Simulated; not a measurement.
# FeBr2, PBE: a self-consistent calculation at fixed positions

Program: an electronic-structure code (development build), plane waves with its own PAW datasets. The cell matches entry 8101148 of the Crystallography Open Database, at 1.037 times its volume per atom.

## Input

Lengths are in Å, energies in eV and positions fractional. Keys for the starting density, mixing and convergence are left out.

```yaml
crystal:
  lattice:
    - [3.822699, 0.0, 0.0]
    - [-1.91135, 3.31056, 0.0]
    - [0.0, 0.0, 6.303678]
  atoms:
    - { symbol: Fe, position: [0.0, 0.0, 0.0] }
    - { symbol: Br, position: [0.6667, 0.3333, 0.2381] }
    - { symbol: Br, position: [0.3333, 0.6667, 0.7619] }
kpoints:
  mp_grid: { grid: [5, 5, 3], shift: [0.0, 0.0, 0.0] }
magnetization:
  spin_polarized: false
scf:
  occupations: { method: fermi_dirac }
  lower_state_search: "off"
hamiltonian:
  pseudopotentials: { kind: paw }
  xc: pbe
basis:
  ecutwfc: 420
```

## Result

- Free energy: -10046.7418 eV per cell, -3348.9139 eV per atom (its zero depends on the PAW datasets)
- Energy extrapolated to zero smearing: -10046.6888 eV per cell
- Valence electrons: 30
- k-points at the start of the run: 24
- Spin: not polarised

Electrons near each atom are the smooth valence density's integral over a sphere (radii in Å: Fe 1.40, Br 1.40). The spheres may overlap, only waves up to 11 Å⁻¹ are summed, and the values aren't ionic charges.

| Atom | Electrons |
|---|---|
| Fe 1 | 15.14 |
| Br 2 | 6.01 |
| Br 3 | 6.01 |

Long-wave Fourier components of the smooth valence density, as its integral over the cell times exp(-iG·r), in electrons:

| h k l | d, Å | Re | Im |
|---|---|---|---|
| 0 0 1 | 6.304 | 15.4 | 0.00 |
| 0 1 0 | 3.311 | 8.66 | 0.00 |
| 1 0 0 | 3.311 | 8.66 | 0.00 |
| 1 -1 0 | 3.311 | 8.66 | 0.00 |
| 0 0 2 | 3.152 | 5.65 | 0.00 |
| 0 1 1 | 2.931 | 6.37 | 0.00 |
| 0 1 -1 | 2.931 | 15.7 | 0.00 |
| 1 0 1 | 2.931 | 15.7 | 0.00 |
| 1 0 -1 | 2.931 | 6.37 | 0.00 |
| 1 -1 1 | 2.931 | 6.37 | 0.00 |
| 1 -1 -1 | 2.931 | 15.7 | 0.00 |
| 0 1 2 | 2.283 | 10.5 | 0.00 |
| 0 1 -2 | 2.283 | 11.2 | 0.00 |
| 1 0 2 | 2.283 | 11.2 | 0.00 |

This state isn't known to be the ground state.
